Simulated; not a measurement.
# F4Be, r2SCAN: a self-consistent calculation at fixed positions

Program: an electronic-structure code (development build), plane waves with its own PAW datasets. The system is an isolated atom, molecule or cluster in a periodic box.

## Input

Lengths are in Å, energies in eV and positions fractional. Keys for the starting density, mixing and convergence are left out.

```yaml
crystal:
  lattice:
    - [13.267331, 0.0, 0.0]
    - [0.0, 13.267331, 0.0]
    - [0.0, 0.0, 13.267331]
  atoms:
    - { symbol: F, position: [0.5, 0.500000055, 0.38745808] }
    - { symbol: Be, position: [0.5, 0.5, 0.5] }
    - { symbol: F, position: [0.410158565, 0.551869975, 0.535078001] }
    - { symbol: F, position: [0.5, 0.396259998, 0.535078001] }
    - { symbol: F, position: [0.589841435, 0.551869975, 0.535078001] }
kpoints:
  mp_grid: { grid: [1, 1, 1], shift: [0.0, 0.0, 0.0] }
magnetization:
  spin_polarized: false
scf:
  occupations: { method: gaussian, width: 0.0134 }
  lower_state_search: "off"
hamiltonian:
  pseudopotentials: { kind: paw }
  xc: r2scan
basis:
  ecutwfc: 500
```

## Result

- Free energy: -3327.3673 eV per cell, -665.4735 eV per atom (its zero depends on the PAW datasets)
- Energy extrapolated to zero smearing: -3327.3570 eV per cell
- Valence electrons: 30
- k-points at the start of the run: 1
- Spin: not polarised

Electrons near each atom are the smooth valence density's integral over a sphere (radii in Å: F 0.96, Be 1.31). The spheres may overlap, only waves up to 11 Å⁻¹ are summed, and the values aren't ionic charges.

| Atom | Electrons |
|---|---|
| F 1 | 6.57 |
| Be 2 | 7.84 |
| F 3 | 6.59 |
| F 4 | 6.59 |
| F 5 | 6.59 |

Long-wave Fourier components of the smooth valence density, as its integral over the cell times exp(-iG·r), in electrons:

| h k l | d, Å | Re | Im |
|---|---|---|---|
| 0 0 1 | 13.267 | -27.3 | 0.05 |
| 0 1 0 | 13.267 | -27.3 | 0.24 |
| 1 0 0 | 13.267 | -27.3 | 0.00 |
| 0 1 1 | 9.381 | 24.7 | 0.19 |
| 0 1 -1 | 9.381 | 24.8 | -0.65 |
| 1 0 1 | 9.381 | 24.7 | 0.42 |
| 1 0 -1 | 9.381 | 24.7 | -0.42 |
| 1 1 0 | 9.381 | 24.8 | 0.46 |
| 1 -1 0 | 9.381 | 24.8 | -0.46 |
| 1 1 1 | 7.660 | -22.5 | -1.30 |
| 1 1 -1 | 7.660 | -22.2 | 0.42 |
| 1 -1 1 | 7.660 | -22.2 | -0.42 |
| 1 -1 -1 | 7.660 | -22.5 | 1.30 |
| 0 0 2 | 6.634 | 20.4 | -1.99 |

This state isn't known to be the ground state.
